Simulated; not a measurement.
# FeN2Be2, PBEsol with spin-orbit coupling: a self-consistent calculation at fixed positions

Program: an electronic-structure code (development build), plane waves with its own PAW datasets. The cell is a known structure type with other elements put in, then strained and with its atoms displaced. It was generated, and needn't be a real material.

## Input

Lengths are in Å, energies in eV and positions fractional. Keys for the starting density, mixing and convergence are left out.

```yaml
crystal:
  lattice:
    - [1.397001, 2.420746, -0.034756]
    - [-1.457795, 2.455846, -0.01925]
    - [-0.026695, -0.053682, 4.820769]
  atoms:
    - { symbol: Fe, position: [0.989371, 0.003163, 0.998799], spin: 4, spin_axis: [-0.00554, -0.01113, 0.99992] }
    - { symbol: "N", position: [0.342213, 0.335286, 0.28127] }
    - { symbol: "N", position: [0.654243, 0.671069, 0.717902] }
    - { symbol: Be, position: [0.327667, 0.327928, 0.622301] }
    - { symbol: Be, position: [0.656627, 0.657051, 0.375868] }
kpoints:
  mp_grid: { grid: [7, 7, 4], shift: [0.0, 0.5, 0.0] }
magnetization:
  noncollinear: true
  spin_orbit: true
scf:
  occupations: { method: fermi_dirac }
hamiltonian:
  pseudopotentials: { kind: paw_fr }
  xc: pbesol
basis:
  ecutwfc: 420
```

## Result

- Free energy: -5389.0517 eV per cell, -1077.8103 eV per atom (its zero depends on the PAW datasets)
- Energy extrapolated to zero smearing: -5389.0167 eV per cell
- Valence electrons: 30
- k-points at the start of the run: 196
- Spin: spinor wavefunctions
- Total spin moment of the cell: about (-0.3, 0.2, 3.4) μB

Electrons near each atom are the smooth valence density's integral over a sphere (radii in Å: Fe 1.40, N 1.02, Be 1.31). The spheres may overlap, only waves up to 11 Å⁻¹ are summed, and the values aren't ionic charges. The spin moments are the program's own, under a smooth weight round each atom that overlaps its neighbours', so an atom can show some of a neighbour's spin and they needn't add up to the total.

| Atom | Electrons | Spin moment (x, y, z), μB |
|---|---|---|
| Fe 1 | 16.17 | -0.24, 0.18, 2.85 |
| N 2 | 5.26 | -0.03, 0.02, 0.35 |
| N 3 | 5.25 | -0.03, 0.02, 0.35 |
| Be 4 | 4.53 | -0.01, 0.01, 0.15 |
| Be 5 | 4.57 | -0.01, 0.01, 0.15 |

Long-wave Fourier components of the smooth valence density, as its integral over the cell times exp(-iG·r), in electrons:

| h k l | d, Å | Re | Im |
|---|---|---|---|
| 0 0 1 | 4.820 | 10.3 | 0.09 |
| 0 1 0 | 2.490 | 6.85 | -0.16 |
| 1 1 0 | 2.437 | 7.10 | 0.47 |
| 1 0 0 | 2.437 | 6.41 | 0.61 |
| 0 0 2 | 2.410 | 4.75 | 0.13 |
| 0 1 -1 | 2.214 | 13.9 | -0.38 |
| 0 1 1 | 2.211 | 5.94 | -0.02 |
| 1 1 -1 | 2.195 | 5.71 | 0.46 |
| 1 0 -1 | 2.193 | 13.6 | 0.57 |
| 1 0 1 | 2.156 | 6.05 | 0.65 |
| 1 1 1 | 2.156 | 13.6 | 0.44 |
| 1 1 -2 | 1.733 | 9.60 | 0.18 |
| 0 1 -2 | 1.733 | 7.49 | -0.25 |
| 1 0 -2 | 1.732 | 7.72 | 0.38 |

This state isn't known to be the ground state.
